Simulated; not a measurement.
# GeCs2F6, a composed functional: a self-consistent calculation at fixed positions

Program: an electronic-structure code (development build), plane waves with its own PAW datasets. The cell matches entry 1010286 of the Crystallography Open Database, at 1.018 times its volume per atom.

## Input

Lengths are in Å, energies in eV and positions fractional. Keys for the starting density, mixing and convergence are left out.

```yaml
crystal:
  lattice:
    - [0.0, 4.521749, 4.521749]
    - [4.521749, 0.0, 4.521749]
    - [4.521749, 4.521749, 0.0]
  atoms:
    - { symbol: Ge, position: [0.0, 0.0, 0.0] }
    - { symbol: Cs, position: [0.25, 0.25, 0.25] }
    - { symbol: Cs, position: [0.75, 0.75, 0.75] }
    - { symbol: F, position: [0.8, 0.2, 0.2] }
    - { symbol: F, position: [0.2, 0.8, 0.2] }
    - { symbol: F, position: [0.2, 0.8, 0.8] }
    - { symbol: F, position: [0.8, 0.2, 0.8] }
    - { symbol: F, position: [0.2, 0.2, 0.8] }
    - { symbol: F, position: [0.8, 0.8, 0.2] }
kpoints:
  mp_grid: { grid: [4, 4, 4], shift: [0.0, 0.0, 0.0] }
magnetization:
  spin_polarized: false
scf:
  occupations: { method: fermi_dirac, width: 0.0231 }
  lower_state_search: "off"
hamiltonian:
  pseudopotentials: { kind: paw }
  xc: { exchange: { pbe: 0.59, rpw86: 0.41 }, correlation: pbe }
basis:
  ecutwfc: 420
```

## Result

- Free energy: -20569.6516 eV per cell, -2285.5168 eV per atom (its zero depends on the PAW datasets)
- Energy extrapolated to zero smearing: -20569.6516 eV per cell
- Valence electrons: 74
- k-points at the start of the run: 8
- Spin: not polarised

Electrons near each atom are the smooth valence density's integral over a sphere (radii in Å: Ge 1.40, Cs 1.40, F 0.96). The spheres may overlap, only waves up to 11 Å⁻¹ are summed, and the values aren't ionic charges.

| Atom | Electrons |
|---|---|
| Ge 1 | 15.20 |
| Cs 2 | 6.69 |
| Cs 3 | 6.69 |
| F 4 | 6.74 |
| F 5 | 6.74 |
| F 6 | 6.74 |
| F 7 | 6.74 |
| F 8 | 6.74 |
| F 9 | 6.74 |

Long-wave Fourier components of the smooth valence density, as its integral over the cell times exp(-iG·r), in electrons:

| h k l | d, Å | Re | Im |
|---|---|---|---|
| 0 0 1 | 5.221 | 23.8 | 0.00 |
| 0 1 0 | 5.221 | 23.8 | 0.00 |
| 1 0 0 | 5.221 | 23.8 | 0.00 |
| 1 1 1 | 5.221 | 23.8 | 0.00 |
| 0 1 1 | 4.522 | 15.8 | 0.00 |
| 1 0 1 | 4.522 | 15.8 | 0.00 |
| 1 1 0 | 4.522 | 15.8 | 0.00 |
| 0 1 -1 | 3.197 | 9.45 | 0.00 |
| 1 0 -1 | 3.197 | 9.45 | 0.00 |
| 1 1 2 | 3.197 | 9.45 | 0.00 |
| 1 -1 0 | 3.197 | 9.45 | 0.00 |
| 1 2 1 | 3.197 | 9.45 | 0.00 |
| 2 1 1 | 3.197 | 9.45 | 0.00 |
| 0 1 2 | 2.727 | 6.94 | 0.00 |

This state isn't known to be the ground state.
